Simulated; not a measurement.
# Eu2Ir2In8, r2SCAN: a self-consistent calculation at fixed positions

Program: an electronic-structure code (development build), plane waves with its own PAW datasets. The cell is strained, with displaced atoms. It was generated, and needn't be a real material.

## Input

Lengths are in Å, energies in eV and positions fractional. Keys for the starting density, mixing and convergence are left out.

```yaml
crystal:
  lattice:
    - [4.64254, 0.115603, -0.038219]
    - [2.105125, -8.69918, 0.075257]
    - [0.061205, 0.080826, -7.329234]
  atoms:
    - { symbol: Eu, position: [0.352246, 0.255615, 0.740922] }
    - { symbol: Eu, position: [0.597834, 0.73599, 0.243758] }
    - { symbol: Ir, position: [0.649995, 0.564597, 0.745472] }
    - { symbol: Ir, position: [0.278016, 0.454993, 0.281202] }
    - { symbol: In, position: [0.167654, 0.637099, 0.938418] }
    - { symbol: In, position: [0.803568, 0.379065, 0.476081] }
    - { symbol: In, position: [0.841886, 0.357645, 0.050147] }
    - { symbol: In, position: [0.156613, 0.607454, 0.574907] }
    - { symbol: In, position: [0.544949, 0.912464, 0.770255] }
    - { symbol: In, position: [0.470072, 0.113769, 0.267138] }
    - { symbol: In, position: [0.986979, 0.992945, 0.043182] }
    - { symbol: In, position: [0.966417, 0.010272, 0.529493] }
kpoints:
  mp_grid: { grid: [4, 2, 3], shift: [0.5, 0.0, 0.5] }
magnetization:
  spin_polarized: false
scf:
  occupations: { method: cold, width: 0.1966 }
hamiltonian:
  pseudopotentials: { kind: paw }
  xc: r2scan
basis:
  ecutwfc: 500
```

## Result

- Free energy: -86341.2749 eV per cell, -7195.1062 eV per atom (its zero depends on the PAW datasets)
- Energy extrapolated to zero smearing: -86341.2535 eV per cell
- Valence electrons: 172
- k-points at the start of the run: 12
- Spin: not polarised

Electrons near each atom are the smooth valence density's integral over a sphere (radii in Å: Eu 1.40, Ir 1.40, In 1.40). The spheres may overlap, only waves up to 11 Å⁻¹ are summed, and the values aren't ionic charges.

| Atom | Electrons |
|---|---|
| Eu 1 | 14.70 |
| Eu 2 | 14.63 |
| Ir 3 | 16.07 |
| Ir 4 | 15.92 |
| In 5 | 11.59 |
| In 6 | 11.64 |
| In 7 | 11.42 |
| In 8 | 11.77 |
| In 9 | 11.45 |
| In 10 | 11.43 |
| In 11 | 11.43 |
| In 12 | 11.42 |

Long-wave Fourier components of the smooth valence density, as its integral over the cell times exp(-iG·r), in electrons:

| h k l | d, Å | Re | Im |
|---|---|---|---|
| 0 1 0 | 8.747 | -22.0 | -1.08 |
| 0 0 1 | 7.327 | -3.79 | 3.63 |
| 0 1 -1 | 5.676 | 9.88 | 7.61 |
| 0 1 1 | 5.559 | 1.15 | 3.55 |
| 1 0 0 | 4.539 | -8.71 | -0.62 |
| 1 1 0 | 4.429 | -1.67 | 3.04 |
| 0 2 0 | 4.374 | 19.9 | -5.11 |
| 1 0 1 | 3.895 | 1.71 | -0.82 |
| 1 0 -1 | 3.823 | 2.17 | 1.62 |
| 1 1 1 | 3.807 | 3.68 | -4.75 |
| 0 2 -1 | 3.791 | -14.5 | 0.71 |
| 1 1 -1 | 3.774 | -1.34 | -3.25 |
| 0 2 1 | 3.721 | 0.24 | 2.88 |
| 1 -1 0 | 3.720 | 4.09 | 8.59 |

This state isn't known to be the ground state.
